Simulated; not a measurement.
# O8RbCr4, PBE +U: a self-consistent calculation at fixed positions

Program: an electronic-structure code (development build), plane waves with its own PAW datasets. The cell matches entry 1525024 of the Crystallography Open Database, at 1.027 times its volume per atom.

## Input

Lengths are in Å, energies in eV and positions fractional. Keys for the starting density, mixing and convergence are left out.

```yaml
crystal:
  lattice:
    - [7.05382304, 1.4883612, 0.0]
    - [7.05382304, -1.4883612, 0.0]
    - [7.00882912, 0.0, -7.00882912]
  atoms:
    - { symbol: O, position: [0.162, 0.162, 0.377] }
    - { symbol: O, position: [0.838, 0.838, 0.623] }
    - { symbol: O, position: [0.153, 0.153, 0.642] }
    - { symbol: O, position: [0.847, 0.847, 0.358] }
    - { symbol: Rb, position: [0.5, 0.5, 0.0] }
    - { symbol: O, position: [0.54, 0.54, 0.299] }
    - { symbol: O, position: [0.46, 0.46, 0.701] }
    - { symbol: Cr, position: [0.163, 0.163, 0.184] }
    - { symbol: Cr, position: [0.837, 0.837, 0.816] }
    - { symbol: O, position: [0.205, 0.205, 0.949] }
    - { symbol: O, position: [0.795, 0.795, 0.051] }
    - { symbol: Cr, position: [0.347, 0.347, 0.489] }
    - { symbol: Cr, position: [0.653, 0.653, 0.511] }
kpoints:
  mp_grid: { grid: [6, 6, 3], shift: [0.5, 0.5, 0.0] }
magnetization:
  spin_polarized: true
scf:
  occupations: { method: gaussian, width: 0.1554 }
hamiltonian:
  pseudopotentials: { kind: paw }
  xc: pbe
  hubbard:
    projectors: all-electron-ortho-atomic
    sites: [{ species: Cr, l: d, u_eff: 4.24 }]
basis:
  ecutwfc: 420
```

## Result

- Free energy: -21310.6086 eV per cell, -1639.2776 eV per atom (its zero depends on the PAW datasets)
- Energy extrapolated to zero smearing: -21310.5937 eV per cell
- Valence electrons: 113
- k-points at the start of the run: 33
- Spin: collinear
- Total spin moment of the cell: about 9.0 μB

Electrons near each atom are the smooth valence density's integral over a sphere (radii in Å: O 0.95, Rb 1.40, Cr 1.40). The spheres may overlap, only waves up to 11 Å⁻¹ are summed, and the values aren't ionic charges. The spin moments are the program's own, from other spheres that don't overlap.

| Atom | Electrons | Spin moment, μB |
|---|---|---|
| O 1 | 5.72 | -0.30 |
| O 2 | 5.72 | -0.30 |
| O 3 | 5.72 | -0.12 |
| O 4 | 5.72 | -0.12 |
| Rb 5 | 7.51 | 0.00 |
| O 6 | 5.71 | -0.29 |
| O 7 | 5.71 | -0.29 |
| Cr 8 | 14.34 | 2.15 |
| Cr 9 | 14.34 | 2.15 |
| O 10 | 5.72 | -0.13 |
| O 11 | 5.72 | -0.13 |
| Cr 12 | 14.28 | 2.20 |
| Cr 13 | 14.28 | 2.20 |

Long-wave Fourier components of the smooth valence density, as the integral over the cell of the density times exp(-iG·r), in electrons:

| h k l | d, Å | Re | Im |
|---|---|---|---|
| 1 1 1 | 7.054 | -15.5 | 0.00 |
| 0 0 1 | 7.009 | -15.5 | 0.00 |
| 1 1 0 | 4.988 | -20.6 | 0.00 |
| 1 1 2 | 4.956 | -20.8 | 0.00 |
| 2 2 2 | 3.527 | 9.98 | 0.00 |
| 0 0 2 | 3.504 | 9.42 | 0.00 |
| 2 2 1 | 3.159 | 28.9 | 0.00 |
| 1 1 -1 | 3.147 | 18.3 | 0.00 |
| 2 2 3 | 3.142 | 18.0 | 0.00 |
| 1 1 3 | 3.130 | 28.9 | 0.00 |
| 0 1 0 | 2.852 | -1.22 | 0.00 |
| 1 0 0 | 2.852 | -1.22 | 0.00 |
| 0 1 1 | 2.851 | -1.31 | 0.00 |
| 1 0 1 | 2.851 | -1.31 | 0.00 |

This state isn't known to be the ground state.
